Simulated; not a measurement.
# Hg6Ge4S16K4, r2SCAN: a self-consistent calculation at fixed positions

Program: an electronic-structure code (development build), plane waves with its own PAW datasets. The cell is a crystal's, with a point defect. It was generated, and needn't be a real material.

## Input

Lengths are in Å, energies in eV and positions fractional. Keys for the starting density, mixing and convergence are left out.

```yaml
crystal:
  lattice:
    - [9.533457, 8.540883, -0.056634]
    - [4.710114, -4.205471, 0.122102]
    - [0.677495, 0.178582, -9.698073]
  atoms:
    - { symbol: Hg, position: [0.319274, 0.363259, 0.49967] }
    - { symbol: Ge, position: [0.817638, 0.357419, 0.500022] }
    - { symbol: Hg, position: [0.08072, 0.844791, 0.499522] }
    - { symbol: Hg, position: [0.578338, 0.848256, 0.500303] }
    - { symbol: Hg, position: [0.242979, 0.52237, 0.995217] }
    - { symbol: Hg, position: [0.743435, 0.520122, 0.998445] }
    - { symbol: Ge, position: [0.049278, 0.426421, 0.271675] }
    - { symbol: Ge, position: [0.550346, 0.433283, 0.268111] }
    - { symbol: Hg, position: [0.282575, 0.907543, 0.730142] }
    - { symbol: Ge, position: [0.786613, 0.905318, 0.733942] }
    - { symbol: S, position: [0.111462, 0.263571, 0.456057] }
    - { symbol: S, position: [0.613955, 0.268993, 0.460762] }
    - { symbol: S, position: [0.365371, 0.776544, 0.546012] }
    - { symbol: S, position: [0.861952, 0.773655, 0.536617] }
    - { symbol: S, position: [0.124969, 0.287461, 0.076601] }
    - { symbol: S, position: [0.620715, 0.276082, 0.068901] }
    - { symbol: S, position: [0.36111, 0.761244, 0.921472] }
    - { symbol: S, position: [0.863483, 0.762275, 0.924131] }
    - { symbol: S, position: [0.379223, 0.409561, 0.257906] }
    - { symbol: S, position: [0.882043, 0.402171, 0.255542] }
    - { symbol: S, position: [0.301856, 0.240805, 0.734914] }
    - { symbol: S, position: [0.802765, 0.243371, 0.743977] }
    - { symbol: S, position: [0.080951, 0.77191, 0.259519] }
    - { symbol: S, position: [0.577542, 0.769795, 0.258005] }
    - { symbol: S, position: [0.122092, 0.834369, 0.74481] }
    - { symbol: S, position: [0.614883, 0.832449, 0.741342] }
    - { symbol: K, position: [0.313744, 0.937221, 0.229325] }
    - { symbol: K, position: [0.818251, 0.935038, 0.231684] }
    - { symbol: K, position: [0.033013, 0.368988, 0.778812] }
    - { symbol: K, position: [0.5321, 0.362569, 0.772736] }
kpoints:
  mp_grid: { grid: [2, 3, 2], shift: [0.0, 0.0, 0.5] }
magnetization:
  spin_polarized: false
scf:
  occupations: { method: fermi_dirac }
  lower_state_search: "off"
hamiltonian:
  pseudopotentials: { kind: paw }
  xc: r2scan
total_charge: 1
basis:
  ecutwfc: 500
```

## Result

- Free energy: -120859.6786 eV per cell, -4028.6560 eV per atom (its zero depends on the PAW datasets)
- Energy extrapolated to zero smearing: -120859.4883 eV per cell
- Valence electrons: 307
- k-points at the start of the run: 6
- Spin: not polarised

Electrons near each atom are the smooth valence density's integral over a sphere (radii in Å: Hg 1.40, Ge 1.40, S 1.32, K 1.40). The spheres may overlap, only waves up to 11 Å⁻¹ are summed, and the values aren't ionic charges.

| Atom | Electrons |
|---|---|
| Hg 1 | 18.59 |
| Ge 2 | 12.47 |
| Hg 3 | 18.60 |
| Hg 4 | 18.60 |
| Hg 5 | 18.69 |
| Hg 6 | 18.62 |
| Ge 7 | 13.38 |
| Ge 8 | 13.28 |
| Hg 9 | 19.44 |
| Ge 10 | 13.30 |
| S 11 | 5.33 |
| S 12 | 5.25 |
| S 13 | 5.45 |
| S 14 | 5.27 |
| S 15 | 5.42 |
| S 16 | 5.33 |
| S 17 | 5.42 |
| S 18 | 5.34 |
| S 19 | 5.35 |
| S 20 | 5.37 |
| S 21 | 5.54 |
| S 22 | 5.38 |
| S 23 | 5.35 |
| S 24 | 5.37 |
| S 25 | 5.49 |
| S 26 | 5.31 |
| K 27 | 7.82 |
| K 28 | 7.83 |
| K 29 | 7.82 |
| K 30 | 7.82 |

Long-wave Fourier components of the smooth valence density, as its integral over the cell times exp(-iG·r), in electrons:

| h k l | d, Å | Re | Im |
|---|---|---|---|
| 1 0 0 | 12.692 | -3.48 | -11.7 |
| 0 0 1 | 9.700 | -38.5 | 6.44 |
| 1 0 1 | 7.968 | 8.56 | 4.36 |
| 1 0 -1 | 7.470 | -2.76 | 7.78 |
| 2 0 0 | 6.346 | -41.3 | -9.30 |
| 0 1 0 | 6.276 | -30.0 | 14.6 |
| 1 1 0 | 5.889 | 0.68 | -0.34 |
| 2 0 1 | 5.481 | -50.8 | -33.2 |
| 1 -1 0 | 5.395 | 0.56 | -1.86 |
| 0 1 1 | 5.301 | -53.4 | 32.9 |
| 0 1 -1 | 5.238 | -17.6 | -38.0 |
| 2 0 -1 | 5.155 | -14.6 | 41.0 |
| 1 1 1 | 5.133 | 5.17 | -1.72 |
| 1 1 -1 | 4.940 | -1.82 | -5.25 |

This state isn't known to be the ground state.
